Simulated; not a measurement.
# SnCsBr3, r2SCAN: a self-consistent calculation at fixed positions

Program: an electronic-structure code (development build), plane waves with its own PAW datasets. The cell is a known structure type with other elements put in, then strained and with its atoms displaced. It was generated, and needn't be a real material.

## Input

Lengths are in Å, energies in eV and positions fractional. Keys for the starting density, mixing and convergence are left out.

```yaml
crystal:
  lattice:
    - [5.7055, 0.067152, -0.00332]
    - [0.067152, 5.736338, -0.0122]
    - [-0.00332, -0.0122, 5.668293]
  atoms:
    - { symbol: Sn, position: [0.50532, 0.500124, 0.468978] }
    - { symbol: Cs, position: [0.005512, 0.972778, 0.001284] }
    - { symbol: Br, position: [0.496358, 0.492499, 0.988535] }
    - { symbol: Br, position: [0.970015, 0.443756, 0.46506] }
    - { symbol: Br, position: [0.492692, 0.983143, 0.491324] }
kpoints:
  mp_grid: { grid: [3, 3, 3], shift: [0.5, 0.5, 0.5] }
magnetization:
  spin_polarized: false
scf:
  occupations: { method: fermi_dirac }
  lower_state_search: "off"
hamiltonian:
  pseudopotentials: { kind: paw }
  xc: r2scan
basis:
  ecutwfc: 500
```

## Result

- Free energy: -20109.6162 eV per cell, -4021.9232 eV per atom (its zero depends on the PAW datasets)
- Energy extrapolated to zero smearing: -20109.6144 eV per cell
- Valence electrons: 44
- k-points at the start of the run: 14
- Spin: not polarised

Electrons near each atom are the smooth valence density's integral over a sphere (radii in Å: Sn 1.40, Cs 1.40, Br 1.40). The spheres may overlap, only waves up to 11 Å⁻¹ are summed, and the values aren't ionic charges.

| Atom | Electrons |
|---|---|
| Sn 1 | 12.08 |
| Cs 2 | 6.66 |
| Br 3 | 6.13 |
| Br 4 | 6.13 |
| Br 5 | 6.12 |

Long-wave Fourier components of the smooth valence density, as the integral over the cell of the density times exp(-iG·r), in electrons:

| h k l | d, Å | Re | Im |
|---|---|---|---|
| 0 1 0 | 5.735 | -10.6 | -0.53 |
| 1 0 0 | 5.704 | -10.9 | 0.80 |
| 0 0 1 | 5.668 | -10.5 | -3.39 |
| 1 1 0 | 4.093 | 10.9 | -2.32 |
| 0 1 -1 | 4.040 | 9.92 | -0.61 |
| 1 0 -1 | 4.023 | 9.94 | -2.01 |
| 0 1 1 | 4.023 | 9.33 | 3.80 |
| 1 0 1 | 4.019 | 10.4 | -0.30 |
| 1 -1 0 | 3.998 | 10.1 | -0.37 |
| 1 1 -1 | 3.324 | 5.10 | 3.89 |
| 1 1 1 | 3.312 | 4.08 | 2.57 |
| 1 -1 1 | 3.270 | 4.89 | -1.83 |
| 1 -1 -1 | 3.264 | 4.72 | -0.72 |
| 0 2 0 | 2.868 | 17.6 | 3.43 |

This state isn't known to be the ground state.
